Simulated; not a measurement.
# SiDyRh3, a composed functional: a self-consistent calculation at fixed positions

Program: an electronic-structure code (development build), plane waves with its own PAW datasets. The cell is a known structure type with other elements put in, at an estimated volume. It was generated, and needn't be a real material.

## Input

Lengths are in Å, energies in eV and positions fractional. Keys for the starting density, mixing and convergence are left out.

```yaml
crystal:
  lattice:
    - [4.38495227, 0.0, 0.0]
    - [0.0, 4.38495227, 0.0]
    - [0.0, 0.0, 4.38495227]
  atoms:
    - { symbol: Si, position: [0.5, 0.5, 0.5] }
    - { symbol: Dy, position: [0.0, 0.0, 0.0] }
    - { symbol: Rh, position: [0.0, 0.5, 0.5] }
    - { symbol: Rh, position: [0.5, 0.0, 0.5] }
    - { symbol: Rh, position: [0.5, 0.5, 0.0] }
kpoints:
  mp_grid: { grid: [4, 4, 4], shift: [0.0, 0.0, 0.0] }
magnetization:
  spin_polarized: false
scf:
  occupations: { method: fermi_dirac }
  lower_state_search: "off"
hamiltonian:
  pseudopotentials: { kind: paw }
  xc: { exchange: { rpbe: 0.77, slater: 0.23 }, correlation: pbe }
basis:
  ecutwfc: 420
```

## Result

- Free energy: -30280.2262 eV per cell, -6056.0452 eV per atom (its zero depends on the PAW datasets)
- Energy extrapolated to zero smearing: -30279.7695 eV per cell
- Valence electrons: 75
- k-points at the start of the run: 10
- Spin: not polarised

Electrons near each atom are the smooth valence density's integral over a sphere (radii in Å: Si 1.40, Dy 1.40, Rh 1.40). The spheres may overlap, only waves up to 11 Å⁻¹ are summed, and the values aren't ionic charges.

| Atom | Electrons |
|---|---|
| Si 1 | 5.27 |
| Dy 2 | 17.82 |
| Rh 3 | 16.48 |
| Rh 4 | 16.48 |
| Rh 5 | 16.48 |

Long-wave Fourier components of the smooth valence density, as its integral over the cell times exp(-iG·r), in electrons:

| h k l | d, Å | Re | Im |
|---|---|---|---|
| 0 0 1 | 4.385 | -0.14 | 0.00 |
| 0 1 0 | 4.385 | -0.14 | 0.00 |
| 1 0 0 | 4.385 | -0.14 | 0.00 |
| 0 1 1 | 3.101 | 3.07 | 0.00 |
| 0 1 -1 | 3.101 | 3.07 | 0.00 |
| 1 0 1 | 3.101 | 3.07 | 0.00 |
| 1 0 -1 | 3.101 | 3.07 | 0.00 |
| 1 1 0 | 3.101 | 3.07 | 0.00 |
| 1 -1 0 | 3.101 | 3.07 | 0.00 |
| 1 1 1 | 2.532 | 37.7 | 0.00 |
| 1 1 -1 | 2.532 | 37.7 | 0.00 |
| 1 -1 1 | 2.532 | 37.7 | 0.00 |
| 1 -1 -1 | 2.532 | 37.7 | 0.00 |
| 0 0 2 | 2.192 | 32.7 | 0.00 |

This state isn't known to be the ground state.
